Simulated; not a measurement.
# Ru3Hf, r2SCAN: a self-consistent calculation at fixed positions

Program: an electronic-structure code (development build), plane waves with its own PAW datasets. The cell is a crystal's, with a point defect. It was generated, and needn't be a real material.

## Input

Lengths are in Å, energies in eV and positions fractional. Keys for the starting density, mixing and convergence are left out.

```yaml
crystal:
  lattice:
    - [3.993041, 0.002677, 0.003514]
    - [0.002677, 4.004148, -0.008033]
    - [0.003514, -0.008033, 4.058737]
  atoms:
    - { symbol: Ru, position: [0.013653, 0.519111, 0.498241] }
    - { symbol: Ru, position: [0.500297, 0.00806, 0.481341] }
    - { symbol: Hf, position: [0.494263, 0.498791, 0.981543] }
    - { symbol: Ru, position: [0.986381, 0.991496, 0.015058] }
kpoints:
  mp_grid: { grid: [5, 5, 5], shift: [0.5, 0.5, 0.0] }
magnetization:
  spin_polarized: false
scf:
  occupations: { method: fermi_dirac }
  lower_state_search: "off"
hamiltonian:
  pseudopotentials: { kind: paw }
  xc: r2scan
basis:
  ecutwfc: 500
```

## Result

- Free energy: -33405.7736 eV per cell, -8351.4434 eV per atom (its zero depends on the PAW datasets)
- Energy extrapolated to zero smearing: -33405.6953 eV per cell
- Valence electrons: 74
- k-points at the start of the run: 63
- Spin: not polarised

Electrons near each atom are the smooth valence density's integral over a sphere (radii in Å: Ru 1.40, Hf 1.40). The spheres may overlap, only waves up to 11 Å⁻¹ are summed, and the values aren't ionic charges.

| Atom | Electrons |
|---|---|
| Ru 1 | 15.18 |
| Ru 2 | 15.18 |
| Hf 3 | 24.12 |
| Ru 4 | 15.19 |

Long-wave Fourier components of the smooth valence density, as its integral over the cell times exp(-iG·r), in electrons:

| h k l | d, Å | Re | Im |
|---|---|---|---|
| 0 0 1 | 4.059 | 8.35 | -0.30 |
| 0 1 0 | 4.004 | -8.39 | 1.31 |
| 1 0 0 | 3.993 | -8.50 | -0.72 |
| 0 1 -1 | 2.856 | -7.52 | 3.53 |
| 1 0 1 | 2.849 | -7.41 | -0.87 |
| 0 1 1 | 2.845 | -7.48 | -4.07 |
| 1 0 -1 | 2.844 | -7.68 | 2.79 |
| 1 1 0 | 2.829 | 7.66 | 4.37 |
| 1 -1 0 | 2.825 | 7.55 | 0.01 |
| 1 -1 1 | 2.323 | 35.5 | 3.11 |
| 1 1 -1 | 2.323 | 35.3 | -2.13 |
| 1 1 1 | 2.319 | 35.4 | 1.65 |
| 1 -1 -1 | 2.314 | 35.5 | -0.66 |
| 0 0 2 | 2.029 | 29.4 | 3.19 |

This state isn't known to be the ground state.
